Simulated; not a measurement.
# Ca2Al4, r2SCAN: a self-consistent calculation at fixed positions

Program: an electronic-structure code (development build), plane waves with its own PAW datasets. The cell is strained, with displaced atoms. It was generated, and needn't be a real material.

## Input

Lengths are in Å, energies in eV and positions fractional. Keys for the starting density, mixing and convergence are left out.

```yaml
crystal:
  lattice:
    - [0.04033, 4.181627, 4.012167]
    - [4.161986, 0.02027, 4.032227]
    - [4.089764, 4.129465, 0.092491]
  atoms:
    - { symbol: Ca, position: [0.093283, 0.137817, 0.16358] }
    - { symbol: Ca, position: [0.868889, 0.909729, 0.853961] }
    - { symbol: Al, position: [0.487817, 0.4975, 0.513726] }
    - { symbol: Al, position: [0.025321, 0.511861, 0.496254] }
    - { symbol: Al, position: [0.477824, 0.511222, 0.998618] }
    - { symbol: Al, position: [0.502849, 0.986553, 0.50224] }
kpoints:
  mp_grid: { grid: [4, 4, 4], shift: [0.5, 0.5, 0.0] }
magnetization:
  spin_polarized: false
scf:
  occupations: { method: gaussian, width: 0.0104 }
  lower_state_search: "off"
hamiltonian:
  pseudopotentials: { kind: paw }
  xc: r2scan
basis:
  ecutwfc: 500
```

## Result

- Free energy: -5806.7811 eV per cell, -967.7968 eV per atom (its zero depends on the PAW datasets)
- Energy extrapolated to zero smearing: -5806.7808 eV per cell
- Valence electrons: 32
- k-points at the start of the run: 32
- Spin: not polarised

Electrons near each atom are the smooth valence density's integral over a sphere (radii in Å: Ca 1.40, Al 1.40). The spheres may overlap, only waves up to 11 Å⁻¹ are summed, and the values aren't ionic charges.

| Atom | Electrons |
|---|---|
| Ca 1 | 8.46 |
| Ca 2 | 8.45 |
| Al 3 | 1.98 |
| Al 4 | 2.00 |
| Al 5 | 1.98 |
| Al 6 | 1.97 |

Long-wave Fourier components of the smooth valence density, as the integral over the cell of the density times exp(-iG·r), in electrons:

| h k l | d, Å | Re | Im |
|---|---|---|---|
| 1 1 1 | 4.764 | -7.86 | 0.81 |
| 0 1 0 | 4.731 | 8.03 | -1.36 |
| 1 0 0 | 4.699 | 8.19 | 0.78 |
| 0 0 1 | 4.619 | 5.25 | -0.34 |
| 1 0 1 | 4.145 | -1.47 | -0.18 |
| 0 1 1 | 4.104 | -1.62 | 0.15 |
| 1 1 0 | 3.974 | 2.07 | 0.37 |
| 1 -1 0 | 2.928 | 10.5 | 3.13 |
| 1 1 2 | 2.905 | -10.4 | 1.56 |
| 1 2 1 | 2.896 | -10.4 | 2.71 |
| 2 1 1 | 2.895 | -10.7 | -0.59 |
| 0 1 -1 | 2.843 | 10.2 | -0.98 |
| 1 0 -1 | 2.816 | 9.97 | 1.85 |
| 2 1 2 | 2.501 | -5.90 | 0.14 |

This state isn't known to be the ground state.
